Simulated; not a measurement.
# S8Tl4Au2P2, r2SCAN: a self-consistent calculation at fixed positions

Program: an electronic-structure code (development build), plane waves with its own PAW datasets. The cell is a known structure type with other elements put in, at an estimated volume, with no exact symmetry. It was generated, and needn't be a real material.

## Input

Lengths are in Å, energies in eV and positions fractional. Keys for the starting density, mixing and convergence are left out.

```yaml
crystal:
  lattice:
    - [6.2193492, 0.08640718, 0.10371128]
    - [0.08921715, 6.31159996, -0.09815298]
    - [-0.44553707, -0.14323369, 8.91512989]
  atoms:
    - { symbol: S, position: [0.878984, 0.502712, 0.258667] }
    - { symbol: S, position: [0.118004, 0.972656, 0.768793] }
    - { symbol: S, position: [0.108663, 0.504422, 0.753885] }
    - { symbol: S, position: [0.87984, 0.013262, 0.209389] }
    - { symbol: Tl, position: [0.444243, 0.241601, 0.149972] }
    - { symbol: Tl, position: [0.575378, 0.756125, 0.84817] }
    - { symbol: S, position: [0.299938, 0.249129, 0.509149] }
    - { symbol: S, position: [0.670995, 0.736998, 0.478067] }
    - { symbol: Au, position: [0.019035, 0.502971, 0.003584] }
    - { symbol: Au, position: [0.017956, 0.999705, 0.987532] }
    - { symbol: P, position: [0.296657, 0.213561, 0.708166] }
    - { symbol: P, position: [0.69374, 0.778589, 0.276556] }
    - { symbol: Tl, position: [0.784646, 0.259948, 0.543375] }
    - { symbol: Tl, position: [0.206876, 0.734197, 0.437887] }
    - { symbol: S, position: [0.526705, 0.274451, 0.845578] }
    - { symbol: S, position: [0.457047, 0.750735, 0.155419] }
kpoints:
  mp_grid: { grid: [3, 3, 2], shift: [0.5, 0.5, 0.0] }
magnetization:
  spin_polarized: false
scf:
  occupations: { method: cold, width: 0.0485 }
  lower_state_search: "off"
hamiltonian:
  pseudopotentials: { kind: paw }
  xc: r2scan
basis:
  ecutwfc: 500
```

## Result

- Free energy: -80928.3899 eV per cell, -5058.0244 eV per atom (its zero depends on the PAW datasets)
- Energy extrapolated to zero smearing: -80928.3899 eV per cell
- Valence electrons: 148
- k-points at the start of the run: 10
- Spin: not polarised

Electrons near each atom are the smooth valence density's integral over a sphere (radii in Å: S 1.32, Tl 1.40, Au 1.40, P 1.39). The spheres may overlap, only waves up to 11 Å⁻¹ are summed, and the values aren't ionic charges.

| Atom | Electrons |
|---|---|
| S 1 | 5.54 |
| S 2 | 5.94 |
| S 3 | 5.50 |
| S 4 | 5.76 |
| Tl 5 | 11.21 |
| Tl 6 | 11.19 |
| S 7 | 5.78 |
| S 8 | 5.75 |
| Au 9 | 17.89 |
| Au 10 | 18.29 |
| P 11 | 6.29 |
| P 12 | 6.52 |
| Tl 13 | 11.20 |
| Tl 14 | 11.22 |
| S 15 | 5.67 |
| S 16 | 5.81 |

Long-wave Fourier components of the smooth valence density, as the integral over the cell of the density times exp(-iG·r), in electrons:

| h k l | d, Å | Re | Im |
|---|---|---|---|
| 0 0 1 | 8.918 | 22.3 | -0.62 |
| 0 1 0 | 6.308 | -0.51 | 1.06 |
| 1 0 0 | 6.215 | 17.4 | -3.10 |
| 0 1 -1 | 5.228 | -0.47 | -0.40 |
| 1 0 -1 | 5.179 | 11.6 | -4.49 |
| 0 1 1 | 5.075 | 7.19 | 2.30 |
| 1 0 1 | 5.023 | 20.6 | -1.42 |
| 1 1 0 | 4.487 | -0.90 | 0.53 |
| 0 0 2 | 4.459 | 22.4 | 3.12 |
| 1 -1 0 | 4.369 | -1.34 | -1.13 |
| 1 1 -1 | 4.084 | -17.4 | 1.15 |
| 1 1 1 | 3.937 | -2.98 | 2.03 |
| 1 -1 -1 | 3.925 | 16.8 | -3.45 |
| 1 -1 1 | 3.922 | 7.81 | 3.15 |

This state isn't known to be the ground state.
